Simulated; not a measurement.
# AlO, a composed functional: a self-consistent calculation at fixed positions

Program: an electronic-structure code (development build), plane waves with its own PAW datasets. The cell is a known structure type with other elements put in, at an estimated volume. It was generated, and needn't be a real material.

## Input

Lengths are in Å, energies in eV and positions fractional. Keys for the starting density, mixing and convergence are left out.

```yaml
crystal:
  lattice:
    - [2.811494, 0.0, 0.0]
    - [0.0, 2.811494, 0.0]
    - [0.0, 0.0, 2.811494]
  atoms:
    - { symbol: Al, position: [0.5, 0.5, 0.5] }
    - { symbol: O, position: [0.0, 0.0, 0.0] }
kpoints:
  mp_grid: { grid: [4, 4, 4], shift: [0, 0, 0] }
magnetization:
  spin_polarized: false
scf:
  occupations: { method: gaussian, width: 0.0941 }
hamiltonian:
  pseudopotentials: { kind: paw }
  xc:
    exchange: hjs_pbesol
    correlation: pbesol
    exx: { coeff: 0.251, omega: 0.167 }
basis:
  ecutwfc: 420
```

## Result

The hybrid ran on the mesh above. Its free energy and density were then corrected to a 6×6×6 mesh, by adding the change that a PBEsol run showed between the two meshes.

- Free energy: -1089.8454 eV per cell, -544.9227 eV per atom (its zero depends on the PAW datasets)
- Valence electrons: 9
- k-points at the start of the run: 10
- Spin: not polarised

Electrons near each atom are the smooth valence density's integral over a sphere (radii in Å: Al 1.40, O 0.95). The spheres may overlap, only waves up to 11 Å⁻¹ are summed, and the values aren't ionic charges.

| Atom | Electrons |
|---|---|
| Al 1 | 1.89 |
| O 2 | 5.56 |

Long-wave Fourier components of the smooth valence density, as its integral over the cell times exp(-iG·r), in electrons:

| h k l | d, Å | Re | Im |
|---|---|---|---|
| 0 0 1 | 2.812 | 3.98 | 0.00 |
| 0 1 0 | 2.812 | 3.98 | 0.00 |
| 1 0 0 | 2.812 | 3.98 | 0.00 |
| 0 1 1 | 1.988 | 2.82 | 0.00 |
| 0 1 -1 | 1.988 | 2.82 | 0.00 |
| 1 0 1 | 1.988 | 2.82 | 0.00 |
| 1 0 -1 | 1.988 | 2.82 | 0.00 |
| 1 1 0 | 1.988 | 2.82 | 0.00 |
| 1 -1 0 | 1.988 | 2.82 | 0.00 |
| 1 1 1 | 1.623 | 2.16 | 0.00 |
| 1 1 -1 | 1.623 | 2.16 | 0.00 |
| 1 -1 1 | 1.623 | 2.16 | 0.00 |
| 1 -1 -1 | 1.623 | 2.16 | 0.00 |
| 0 0 2 | 1.406 | 1.38 | 0.00 |

This state isn't known to be the ground state.
